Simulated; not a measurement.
# Y2Pt4, a composed functional: a self-consistent calculation at fixed positions

Program: an electronic-structure code (development build), plane waves with its own PAW datasets. The cell is strained, with displaced atoms. It was generated, and needn't be a real material.

## Input

Lengths are in Å, energies in eV and positions fractional. Keys for the starting density, mixing and convergence are left out.

```yaml
crystal:
  lattice:
    - [0.003252, 3.81725, 3.782186]
    - [3.858863, -0.0104, 3.795838]
    - [3.834662, 3.806701, 0.013801]
  atoms:
    - { symbol: "Y", position: [0.95765, 0.040421, 0.989432] }
    - { symbol: "Y", position: [0.288929, 0.245667, 0.229184] }
    - { symbol: Pt, position: [0.592035, 0.627319, 0.621028] }
    - { symbol: Pt, position: [0.152559, 0.625507, 0.624853] }
    - { symbol: Pt, position: [0.666302, 0.598207, 0.100823] }
    - { symbol: Pt, position: [0.607942, 0.114563, 0.644879] }
kpoints:
  mp_grid: { grid: [4, 4, 4], shift: [0.5, 0.0, 0.0] }
magnetization:
  spin_polarized: false
scf:
  occupations: { method: gaussian, width: 0.0407 }
  lower_state_search: "off"
hamiltonian:
  pseudopotentials: { kind: paw }
  xc: { exchange: { pbe: 0.42, b88: 0.58 }, correlation: lda }
basis:
  ecutwfc: 420
```

## Result

- Free energy: -58356.4004 eV per cell, -9726.0667 eV per atom (its zero depends on the PAW datasets)
- Energy extrapolated to zero smearing: -58356.3987 eV per cell
- Valence electrons: 94
- k-points at the start of the run: 32
- Spin: not polarised

Electrons near each atom are the smooth valence density's integral over a sphere (radii in Å: Y 1.40, Pt 1.40). The spheres may overlap, only waves up to 11 Å⁻¹ are summed, and the values aren't ionic charges.

| Atom | Electrons |
|---|---|
| Y 1 | 8.98 |
| Y 2 | 8.98 |
| Pt 3 | 17.33 |
| Pt 4 | 17.32 |
| Pt 5 | 17.23 |
| Pt 6 | 17.21 |

Long-wave Fourier components of the smooth valence density, as its integral over the cell times exp(-iG·r), in electrons:

| h k l | d, Å | Re | Im |
|---|---|---|---|
| 0 1 0 | 4.423 | -13.3 | 9.70 |
| 1 1 1 | 4.407 | -14.8 | -9.25 |
| 1 0 0 | 4.402 | -16.5 | 12.0 |
| 0 0 1 | 4.386 | -9.10 | 15.6 |
| 0 1 1 | 3.845 | -3.33 | -3.03 |
| 1 0 1 | 3.817 | 6.11 | 3.06 |
| 1 1 0 | 3.782 | 1.50 | 1.42 |
| 1 -1 0 | 2.716 | 7.37 | 0.37 |
| 1 2 1 | 2.706 | 8.89 | -3.67 |
| 1 1 2 | 2.701 | 9.38 | -6.01 |
| 2 1 1 | 2.687 | 9.60 | -1.04 |
| 1 0 -1 | 2.687 | 9.12 | 8.84 |
| 0 1 -1 | 2.687 | 8.94 | -4.43 |
| 0 2 1 | 2.322 | 17.5 | 11.5 |

This state isn't known to be the ground state.
